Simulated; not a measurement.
# TlCl, Hartree-Fock: a self-consistent calculation at fixed positions

Program: an electronic-structure code (development build), plane waves with its own PAW datasets. The cell is a known structure type with other elements put in, at an estimated volume. It was generated, and needn't be a real material.

## Input

Lengths are in Å, energies in eV and positions fractional. Keys for the starting density, mixing and convergence are left out.

```yaml
crystal:
  lattice:
    - [3.83736, 0.0, 0.0]
    - [0.0, 3.83736, 0.0]
    - [0.0, 0.0, 3.83736]
  atoms:
    - { symbol: Tl, position: [0.0, 0.0, 0.0] }
    - { symbol: Cl, position: [0.5, 0.5, 0.5] }
kpoints:
  mp_grid: { grid: [3, 3, 3], shift: [0, 0, 0] }
magnetization:
  spin_polarized: false
scf:
  occupations: { method: fermi_dirac }
hamiltonian:
  pseudopotentials: { kind: paw }
  xc: hf
basis:
  ecutwfc: 420
```

## Result

The hybrid ran on the mesh above. Its free energy and density were then corrected to a 5×5×5 mesh, by adding the change that a PBE run showed between the two meshes.

- Free energy: -12378.2116 eV per cell, -6189.1058 eV per atom (its zero depends on the PAW datasets)
- Valence electrons: 20
- k-points at the start of the run: 4
- Spin: not polarised

Electrons near each atom are the smooth valence density's integral over a sphere (radii in Å: Tl 1.40, Cl 1.28). The spheres may overlap, only waves up to 11 Å⁻¹ are summed, and the values aren't ionic charges.

| Atom | Electrons |
|---|---|
| Tl 1 | 11.10 |
| Cl 2 | 6.27 |

Long-wave Fourier components of the smooth valence density, as its integral over the cell times exp(-iG·r), in electrons:

| h k l | d, Å | Re | Im |
|---|---|---|---|
| 0 0 1 | 3.837 | 3.80 | 0.00 |
| 0 1 0 | 3.837 | 3.80 | 0.00 |
| 1 0 0 | 3.837 | 3.80 | 0.00 |
| 0 1 1 | 2.713 | 9.25 | 0.00 |
| 0 1 -1 | 2.713 | 9.25 | 0.00 |
| 1 0 1 | 2.713 | 9.25 | 0.00 |
| 1 0 -1 | 2.713 | 9.25 | 0.00 |
| 1 1 0 | 2.713 | 9.25 | 0.00 |
| 1 -1 0 | 2.713 | 9.25 | 0.00 |
| 1 1 1 | 2.216 | 2.86 | 0.00 |
| 1 1 -1 | 2.216 | 2.86 | 0.00 |
| 1 -1 1 | 2.216 | 2.86 | 0.00 |
| 1 -1 -1 | 2.216 | 2.86 | 0.00 |
| 0 0 2 | 1.919 | 4.71 | 0.00 |

This state isn't known to be the ground state.
